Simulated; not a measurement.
# Ru4B6, a composed functional: a self-consistent calculation at fixed positions

Program: an electronic-structure code (development build), plane waves with its own PAW datasets. The cell matches entry 1510952 of the Crystallography Open Database, at 1.024 times its volume per atom.

## Input

Lengths are in Å, energies in eV and positions fractional. Keys for the starting density, mixing and convergence are left out.

```yaml
crystal:
  lattice:
    - [2.92863628, 0.0, 0.0]
    - [-1.46431814, 2.53627302, 0.0]
    - [0.0, 0.0, 12.91630319]
  atoms:
    - { symbol: Ru, position: [0.3333, 0.6667, 0.13985] }
    - { symbol: Ru, position: [0.6666, 0.3333, 0.63985] }
    - { symbol: Ru, position: [0.3333, 0.6667, 0.36015] }
    - { symbol: Ru, position: [0.6667, 0.3334, 0.86015] }
    - { symbol: B, position: [0.3333, 0.6667, 0.9722] }
    - { symbol: B, position: [0.6666, 0.3333, 0.4722] }
    - { symbol: B, position: [0.3333, 0.6667, 0.5278] }
    - { symbol: B, position: [0.6667, 0.3334, 0.0278] }
    - { symbol: B, position: [0.3333, 0.6667, 0.75] }
    - { symbol: B, position: [0.6666, 0.3333, 0.25] }
kpoints:
  mp_grid: { grid: [7, 7, 2], shift: [0.0, 0.0, 0.0] }
magnetization:
  spin_polarized: false
scf:
  occupations: { method: fermi_dirac, width: 0.0321 }
  lower_state_search: "off"
hamiltonian:
  pseudopotentials: { kind: paw }
  xc:
    exchange: { pbe: { weight: 1.0, kappa: 1.254, mu: 0.1798 } }
    correlation: pbe
basis:
  ecutwfc: 420
```

## Result

- Free energy: -24348.8492 eV per cell, -2434.8849 eV per atom (its zero depends on the PAW datasets)
- Energy extrapolated to zero smearing: -24348.8454 eV per cell
- Valence electrons: 82
- k-points at the start of the run: 50
- Spin: not polarised

Electrons near each atom are the smooth valence density's integral over a sphere (radii in Å: Ru 1.40, B 1.15). The spheres may overlap, only waves up to 11 Å⁻¹ are summed, and the values aren't ionic charges.

| Atom | Electrons |
|---|---|
| Ru 1 | 15.65 |
| Ru 2 | 15.65 |
| Ru 3 | 15.65 |
| Ru 4 | 15.65 |
| B 5 | 3.32 |
| B 6 | 3.32 |
| B 7 | 3.32 |
| B 8 | 3.32 |
| B 9 | 3.07 |
| B 10 | 3.07 |

Long-wave Fourier components of the smooth valence density, as its integral over the cell times exp(-iG·r), in electrons:

| h k l | d, Å | Re | Im |
|---|---|---|---|
| 0 0 2 | 6.458 | -6.09 | 0.00 |
| 0 0 4 | 3.229 | -30.6 | 0.00 |
| 1 0 0 | 2.536 | -19.1 | 0.00 |
| 1 -1 0 | 2.536 | -19.1 | -0.01 |
| 0 1 0 | 2.536 | -19.1 | 0.00 |
| 1 0 1 | 2.489 | -18.8 | 0.00 |
| 1 0 -1 | 2.489 | 18.8 | 0.00 |
| 1 -1 1 | 2.489 | 18.8 | 0.01 |
| 1 -1 -1 | 2.489 | -18.8 | -0.01 |
| 0 1 1 | 2.489 | 18.8 | 0.00 |
| 0 1 -1 | 2.489 | -18.8 | 0.01 |
| 1 0 2 | 2.361 | 1.92 | 0.00 |
| 1 0 -2 | 2.361 | 1.92 | 0.00 |
| 1 -1 2 | 2.361 | 1.92 | 0.00 |

This state isn't known to be the ground state.
